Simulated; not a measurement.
# Ca2Ni2O6, PBE +U: a self-consistent calculation at fixed positions

Program: an electronic-structure code (development build), plane waves with its own PAW datasets. The cell is disordered. It was generated, and needn't be a real material.

## Input

Lengths are in Å, energies in eV and positions fractional. Keys for the starting density, mixing and convergence are left out.

```yaml
crystal:
  lattice:
    - [5.025539, 1.037012, 0.039175]
    - [1.072235, 4.865109, 0.633425]
    - [0.454125, 0.893097, 4.820572]
  atoms:
    - { symbol: Ca, position: [0.928061, 0.048601, 0.520827] }
    - { symbol: Ca, position: [0.343015, 0.81697, 0.052412] }
    - { symbol: Ni, position: [0.753476, 0.567531, 0.685659], spin: 2.0 }
    - { symbol: Ni, position: [0.293757, 0.368253, 0.645702], spin: 2.0 }
    - { symbol: O, position: [0.620479, 0.976259, 0.262356] }
    - { symbol: O, position: [0.997105, 0.64209, 0.327539] }
    - { symbol: O, position: [0.410929, 0.968011, 0.549838] }
    - { symbol: O, position: [0.095815, 0.53467, 0.979252] }
    - { symbol: O, position: [0.35468, 0.313885, 0.244073] }
    - { symbol: O, position: [0.806137, 0.840759, 0.999883] }
kpoints:
  mp_grid: { grid: [4, 4, 4], shift: [0.0, 0.0, 0.0] }
magnetization:
  spin_polarized: true
scf:
  occupations: { method: fermi_dirac, width: 0.0555 }
  lower_state_search: "off"
hamiltonian:
  pseudopotentials: { kind: paw }
  xc: pbe
  hubbard:
    projectors: all-electron-ortho-atomic
    sites: [{ species: Ni, l: d, u: 7.2, j: 0.88 }]
basis:
  ecutwfc: 420
```

## Result

- Free energy: -18697.0834 eV per cell, -1869.7083 eV per atom (its zero depends on the PAW datasets)
- Energy extrapolated to zero smearing: -18697.0653 eV per cell
- Valence electrons: 92
- k-points at the start of the run: 36
- Spin: collinear
- Total spin moment of the cell: about 1.5 μB

Electrons near each atom are the smooth valence density's integral over a sphere (radii in Å: Ca 1.40, Ni 1.38, O 0.95). The spheres may overlap, only waves up to 11 Å⁻¹ are summed, and the values aren't ionic charges. The spin moments are the program's own, from other spheres that don't overlap.

| Atom | Electrons | Spin moment, μB |
|---|---|---|
| Ca 1 | 8.65 | 0.00 |
| Ca 2 | 8.71 | 0.01 |
| Ni 3 | 17.61 | 0.88 |
| Ni 4 | 17.83 | 0.86 |
| O 5 | 5.60 | 0.04 |
| O 6 | 5.65 | -0.19 |
| O 7 | 5.68 | 0.01 |
| O 8 | 5.56 | -0.06 |
| O 9 | 5.55 | -0.03 |
| O 10 | 5.60 | -0.15 |

Long-wave Fourier components of the smooth valence density, as its integral over the cell times exp(-iG·r), in electrons:

| h k l | d, Å | Re | Im |
|---|---|---|---|
| 1 0 0 | 4.690 | -1.42 | -3.75 |
| 0 0 1 | 4.666 | -13.5 | 13.0 |
| 0 1 0 | 4.390 | -12.3 | 6.06 |
| 1 1 0 | 4.089 | -24.0 | 9.76 |
| 0 1 1 | 3.798 | 6.63 | -5.57 |
| 1 1 1 | 3.611 | 14.1 | -4.51 |
| 1 0 1 | 3.318 | -3.00 | -0.73 |
| 1 0 -1 | 3.298 | 4.17 | -1.28 |
| 0 1 -1 | 2.814 | -1.42 | 29.3 |
| 1 1 -1 | 2.724 | -6.79 | 4.92 |
| 1 -1 0 | 2.723 | 10.5 | -1.65 |
| 1 -1 -1 | 2.558 | -17.2 | -11.1 |
| 2 1 0 | 2.510 | 20.7 | 5.69 |
| 1 2 1 | 2.452 | -15.0 | 17.7 |

This state isn't known to be the ground state.
